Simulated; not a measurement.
# Ru2As4, a composed functional: a self-consistent calculation at fixed positions

Program: an electronic-structure code (development build), plane waves with its own PAW datasets. The cell is a known structure type with other elements put in, at an estimated volume. It was generated, and needn't be a real material.

## Input

Lengths are in Å, energies in eV and positions fractional. Keys for the starting density, mixing and convergence are left out.

```yaml
crystal:
  lattice:
    - [5.417022, 0.0, 0.0]
    - [0.0, 6.196316, 0.0]
    - [0.0, 0.0, 3.015774]
  atoms:
    - { symbol: Ru, position: [0.0, 0.0, 0.0] }
    - { symbol: Ru, position: [0.5, 0.5, 0.5] }
    - { symbol: As, position: [0.1701, 0.3671, 0.0] }
    - { symbol: As, position: [0.8299, 0.6329, 0.0] }
    - { symbol: As, position: [0.6701, 0.1329, 0.5] }
    - { symbol: As, position: [0.3299, 0.8671, 0.5] }
kpoints:
  mp_grid: { grid: [4, 3, 6], shift: [0.0, 0.0, 0.5] }
magnetization:
  spin_polarized: false
scf:
  occupations: { method: gaussian, width: 0.0138 }
  lower_state_search: "off"
hamiltonian:
  pseudopotentials: { kind: paw }
  xc: { exchange: rpw86, correlation: pbe }
basis:
  ecutwfc: 420
```

## Result

- Free energy: -31398.6743 eV per cell, -5233.1124 eV per atom (its zero depends on the PAW datasets)
- Energy extrapolated to zero smearing: -31398.6743 eV per cell
- Valence electrons: 92
- k-points at the start of the run: 18
- Spin: not polarised

Electrons near each atom are the smooth valence density's integral over a sphere (radii in Å: Ru 1.40, As 1.40). The spheres may overlap, only waves up to 11 Å⁻¹ are summed, and the values aren't ionic charges.

| Atom | Electrons |
|---|---|
| Ru 1 | 15.45 |
| Ru 2 | 15.45 |
| As 3 | 14.31 |
| As 4 | 14.31 |
| As 5 | 14.31 |
| As 6 | 14.31 |

Long-wave Fourier components of the smooth valence density, as its integral over the cell times exp(-iG·r), in electrons:

| h k l | d, Å | Re | Im |
|---|---|---|---|
| 1 1 0 | 4.078 | 8.83 | 0.00 |
| 1 -1 0 | 4.078 | 8.83 | 0.00 |
| 0 2 0 | 3.098 | 15.8 | 0.00 |
| 0 1 1 | 2.712 | -7.61 | 0.00 |
| 0 1 -1 | 2.712 | -7.61 | 0.00 |
| 2 0 0 | 2.708 | -2.67 | 0.00 |
| 1 2 0 | 2.689 | 32.3 | 0.00 |
| 1 -2 0 | 2.689 | -32.3 | 0.00 |
| 1 0 1 | 2.635 | 34.8 | 0.00 |
| 1 0 -1 | 2.635 | 34.8 | 0.00 |
| 2 1 0 | 2.482 | -21.9 | 0.00 |
| 2 -1 0 | 2.482 | 21.9 | 0.00 |
| 1 1 1 | 2.425 | -22.3 | 0.00 |
| 1 1 -1 | 2.425 | -22.3 | 0.00 |

This state isn't known to be the ground state.
